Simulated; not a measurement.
# Ba2Na2O6BP, r2SCAN: a self-consistent calculation at fixed positions

Program: an electronic-structure code (development build), plane waves with its own PAW datasets. The cell is a crystal's, with a point defect. It was generated, and needn't be a real material.

## Input

Lengths are in Å, energies in eV and positions fractional. Keys for the starting density, mixing and convergence are left out.

```yaml
crystal:
  lattice:
    - [4.841262, 2.840245, -2.0e-06]
    - [4.844253, -2.845392, 0.008753]
    - [0.957422, 0.009108, -6.224578]
  atoms:
    - { symbol: Ba, position: [0.639528, 0.677731, 0.224304] }
    - { symbol: Ba, position: [0.356448, 0.328067, 0.726] }
    - { symbol: Na, position: [0.995087, 0.996973, 0.001433] }
    - { symbol: Na, position: [0.979472, 0.984412, 0.503964] }
    - { symbol: O, position: [0.768045, 0.821372, 0.830708] }
    - { symbol: O, position: [0.21419, 0.201795, 0.16666] }
    - { symbol: O, position: [0.813512, 0.377712, 0.72768] }
    - { symbol: O, position: [0.623256, 0.17927, 0.281] }
    - { symbol: O, position: [0.198777, 0.614431, 0.302631] }
    - { symbol: O, position: [0.40324, 0.804661, 0.684867] }
    - { symbol: B, position: [0.635123, 0.68026, 0.725325] }
    - { symbol: P, position: [0.319182, 0.350293, 0.238711] }
kpoints:
  mp_grid: { grid: [4, 4, 3], shift: [0.5, 0.0, 0.0] }
magnetization:
  spin_polarized: false
scf:
  occupations: { method: fermi_dirac }
  lower_state_search: "off"
hamiltonian:
  pseudopotentials: { kind: paw }
  xc: r2scan
total_charge: 1
basis:
  ecutwfc: 500
```

## Result

- Free energy: -19252.2553 eV per cell, -1604.3546 eV per atom (its zero depends on the PAW datasets)
- Energy extrapolated to zero smearing: -19252.2199 eV per cell
- Valence electrons: 81
- k-points at the start of the run: 24
- Spin: not polarised

Electrons near each atom are the smooth valence density's integral over a sphere (radii in Å: Ba 1.40, Na 1.40, O 0.95, B 1.15, P 1.39). The spheres may overlap, only waves up to 11 Å⁻¹ are summed, and the values aren't ionic charges.

| Atom | Electrons |
|---|---|
| Ba 1 | 7.35 |
| Ba 2 | 7.37 |
| Na 3 | 8.30 |
| Na 4 | 8.35 |
| O 5 | 5.72 |
| O 6 | 6.06 |
| O 7 | 5.74 |
| O 8 | 5.89 |
| O 9 | 6.06 |
| O 10 | 6.05 |
| B 11 | 5.34 |
| P 12 | 10.24 |

Long-wave Fourier components of the smooth valence density, as its integral over the cell times exp(-iG·r), in electrons:

| h k l | d, Å | Re | Im |
|---|---|---|---|
| 0 0 1 | 6.225 | -0.36 | -0.83 |
| 0 1 0 | 4.892 | 7.15 | -0.01 |
| 1 0 0 | 4.885 | 2.10 | 0.70 |
| 1 1 0 | 4.787 | 5.92 | 3.03 |
| 1 1 1 | 4.107 | 2.27 | -1.73 |
| 1 0 1 | 4.001 | -5.07 | 1.57 |
| 0 1 1 | 3.994 | -2.57 | -0.59 |
| 0 1 -1 | 3.714 | 7.69 | -2.06 |
| 1 0 -1 | 3.703 | 10.1 | 1.63 |
| 1 1 -1 | 3.545 | -14.3 | -1.95 |
| 0 0 2 | 3.113 | -16.8 | -3.56 |
| 1 -1 0 | 2.843 | 14.4 | 3.78 |
| 1 1 2 | 2.811 | 2.89 | 2.19 |
| 1 2 0 | 2.785 | 14.7 | 2.85 |

This state isn't known to be the ground state.
